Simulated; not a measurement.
# Sn2S4, PBE: a self-consistent calculation at fixed positions

Program: an electronic-structure code (development build), plane waves with its own PAW datasets. The cell is strained, with displaced atoms. It was generated, and needn't be a real material.

## Input

Lengths are in Å, energies in eV and positions fractional. Keys for the starting density, mixing and convergence are left out.

```yaml
crystal:
  lattice:
    - [5.35712, 2.970371, 0.051651]
    - [-1.863878, 3.105768, -0.012789]
    - [3.659694, -0.061843, 5.300566]
  atoms:
    - { symbol: Sn, position: [0.967468, 0.975323, 0.030242] }
    - { symbol: Sn, position: [0.532978, 0.397138, 0.968255] }
    - { symbol: S, position: [0.197879, 0.106312, 0.268751] }
    - { symbol: S, position: [0.718218, 0.523176, 0.284543] }
    - { symbol: S, position: [0.31697, 0.324448, 0.717513] }
    - { symbol: S, position: [0.820324, 0.818312, 0.722144] }
kpoints:
  mp_grid: { grid: [4, 5, 4], shift: [0.5, 0.0, 0.0] }
magnetization:
  spin_polarized: false
scf:
  occupations: { method: fermi_dirac, width: 0.0308 }
  lower_state_search: "off"
hamiltonian:
  pseudopotentials: { kind: paw }
  xc: pbe
basis:
  ecutwfc: 420
```

## Result

- Free energy: -15656.6665 eV per cell, -2609.4444 eV per atom (its zero depends on the PAW datasets)
- Energy extrapolated to zero smearing: -15656.6665 eV per cell
- Valence electrons: 52
- k-points at the start of the run: 40
- Spin: not polarised

Electrons near each atom are the smooth valence density's integral over a sphere (radii in Å: Sn 1.40, S 1.32). The spheres may overlap, only waves up to 11 Å⁻¹ are summed, and the values aren't ionic charges.

| Atom | Electrons |
|---|---|
| Sn 1 | 12.56 |
| Sn 2 | 12.39 |
| S 3 | 5.35 |
| S 4 | 5.55 |
| S 5 | 5.31 |
| S 6 | 5.47 |

Long-wave Fourier components of the smooth valence density, as its integral over the cell times exp(-iG·r), in electrons:

| h k l | d, Å | Re | Im |
|---|---|---|---|
| 1 0 1 | 5.332 | 0.20 | -0.59 |
| 0 0 1 | 5.268 | 18.9 | 0.07 |
| 1 0 0 | 5.254 | 0.65 | 4.56 |
| 0 1 -1 | 3.431 | 2.41 | -1.19 |
| 0 1 0 | 3.416 | 0.93 | -5.49 |
| 1 -1 1 | 3.164 | 9.16 | -3.24 |
| 1 1 0 | 3.070 | 10.9 | 5.28 |
| 1 0 2 | 3.069 | -1.07 | -2.95 |
| 2 0 1 | 3.061 | 10.8 | 0.79 |
| 1 0 -1 | 3.024 | 0.03 | 6.54 |
| 1 -1 2 | 2.730 | 8.17 | -3.49 |
| 1 -1 0 | 2.695 | 18.9 | -8.31 |
| 2 0 2 | 2.666 | 22.3 | -1.07 |
| 1 1 1 | 2.656 | 6.32 | 3.60 |

This state isn't known to be the ground state.
